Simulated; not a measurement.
# F6AsK, a composed functional: a self-consistent calculation at fixed positions

Program: an electronic-structure code (development build), plane waves with its own PAW datasets. The cell is a slab in vacuum. It was generated, and needn't be a real material.

## Input

Lengths are in Å, energies in eV and positions fractional. Keys for the starting density, mixing and convergence are left out.

```yaml
crystal:
  lattice:
    - [4.910337, 0.0, 0.0]
    - [-0.619859, -4.793832, 0.0]
    - [0.0, 0.0, 12.151981]
  atoms:
    - { symbol: F, position: [0.120262, 0.785834, 0.34106] }
    - { symbol: F, position: [0.783279, 0.1277, 0.352854] }
    - { symbol: F, position: [0.152283, 0.189326, 0.211566] }
    - { symbol: F, position: [0.03412, 0.667797, 0.138982] }
    - { symbol: F, position: [0.678834, 0.989585, 0.146074] }
    - { symbol: F, position: [0.624095, 0.668126, 0.256767] }
    - { symbol: As, position: [0.892468, 0.896884, 0.248489] }
    - { symbol: K, position: [0.50714, 0.499982, 0.043745] }
kpoints:
  mp_grid: { grid: [4, 4, 1], shift: [0.0, 0.0, 0.0] }
magnetization:
  spin_polarized: false
scf:
  occupations: { method: fermi_dirac }
  lower_state_search: "off"
hamiltonian:
  pseudopotentials: { kind: paw }
  xc: { exchange: { rpbe: 0.67, slater: 0.33 }, correlation: vwn5 }
basis:
  ecutwfc: 420
```

## Result

- Free energy: -11266.5756 eV per cell, -1408.3219 eV per atom (its zero depends on the PAW datasets)
- Energy extrapolated to zero smearing: -11266.5756 eV per cell
- Valence electrons: 66
- k-points at the start of the run: 10
- Spin: not polarised

Electrons near each atom are the smooth valence density's integral over a sphere (radii in Å: F 0.96, As 1.40, K 1.40). The spheres may overlap, only waves up to 11 Å⁻¹ are summed, and the values aren't ionic charges.

| Atom | Electrons |
|---|---|
| F 1 | 6.74 |
| F 2 | 6.70 |
| F 3 | 6.71 |
| F 4 | 6.71 |
| F 5 | 6.82 |
| F 6 | 6.88 |
| As 7 | 17.12 |
| K 8 | 7.79 |

Long-wave Fourier components of the smooth valence density, as its integral over the cell times exp(-iG·r), in electrons:

| h k l | d, Å | Re | Im |
|---|---|---|---|
| 0 0 1 | 12.152 | 10.1 | -52.7 |
| 0 0 2 | 6.076 | -26.6 | -7.36 |
| 1 0 0 | 4.870 | 11.4 | 13.4 |
| 0 1 0 | 4.794 | 11.2 | 14.5 |
| 1 0 1 | 4.520 | 5.52 | -13.8 |
| 1 0 -1 | 4.520 | -17.7 | 14.1 |
| 0 1 1 | 4.459 | 5.77 | -12.3 |
| 0 1 -1 | 4.459 | -20.0 | 15.7 |
| 0 0 3 | 4.051 | 1.34 | 8.63 |
| 1 0 2 | 3.800 | -15.3 | -4.70 |
| 1 0 -2 | 3.800 | -14.7 | -10.4 |
| 0 1 2 | 3.764 | -14.1 | -5.00 |
| 0 1 -2 | 3.764 | -17.1 | -13.0 |
| 1 -1 0 | 3.659 | 15.6 | 3.92 |

This state isn't known to be the ground state.
